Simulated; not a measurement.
# CB, PBE: a self-consistent calculation at fixed positions

Program: an electronic-structure code (development build), plane waves with its own PAW datasets. The system is an isolated atom, molecule or cluster in a periodic box.

## Input

Lengths are in Å, energies in eV and positions fractional. Keys for the starting density, mixing and convergence are left out.

```yaml
crystal:
  lattice:
    - [6.662165, 0.0, 0.0]
    - [0.0, 8.171571, 0.0]
    - [0.0, 0.0, 6.949576]
  atoms:
    - { symbol: C, position: [0.084745, 0.271054, 0.409405] }
    - { symbol: B, position: [0.282989, 0.307535, 0.455967] }
kpoints:
  mp_grid: { grid: [1, 1, 1], shift: [0.0, 0.0, 0.0] }
magnetization:
  spin_polarized: false
scf:
  occupations: { method: fermi_dirac }
  lower_state_search: "off"
hamiltonian:
  pseudopotentials: { kind: paw }
  xc: pbe
basis:
  ecutwfc: 420
```

## Result

- Free energy: -396.8195 eV per cell, -198.4097 eV per atom (its zero depends on the PAW datasets)
- Energy extrapolated to zero smearing: -396.6699 eV per cell
- Valence electrons: 7
- k-points at the start of the run: 1
- Spin: not polarised

Electrons near each atom are the smooth valence density's integral over a sphere (radii in Å: C 1.06, B 1.15). The spheres may overlap, only waves up to 11 Å⁻¹ are summed, and the values aren't ionic charges.

| Atom | Electrons |
|---|---|
| C 1 | 3.49 |
| B 2 | 2.74 |

Long-wave Fourier components of the smooth valence density, as its integral over the cell times exp(-iG·r), in electrons:

| h k l | d, Å | Re | Im |
|---|---|---|---|
| 0 1 0 | 8.172 | -1.38 | -6.10 |
| 0 0 1 | 6.950 | -5.38 | -2.64 |
| 1 0 0 | 6.662 | 2.73 | -4.22 |
| 0 1 1 | 5.294 | -1.26 | 5.15 |
| 0 1 -1 | 5.294 | 3.42 | 4.25 |
| 1 1 0 | 5.164 | -3.93 | -1.56 |
| 1 -1 0 | 5.164 | 3.38 | 3.45 |
| 1 0 1 | 4.809 | -3.49 | 1.93 |
| 1 0 -1 | 4.809 | -0.57 | 4.69 |
| 1 1 1 | 4.145 | 2.10 | 2.55 |
| 1 1 -1 | 4.145 | 4.05 | -0.33 |
| 1 -1 1 | 4.145 | -1.12 | -3.75 |
| 1 -1 -1 | 4.145 | -4.22 | -1.49 |
| 0 2 0 | 4.086 | -4.14 | 1.91 |

This state isn't known to be the ground state.
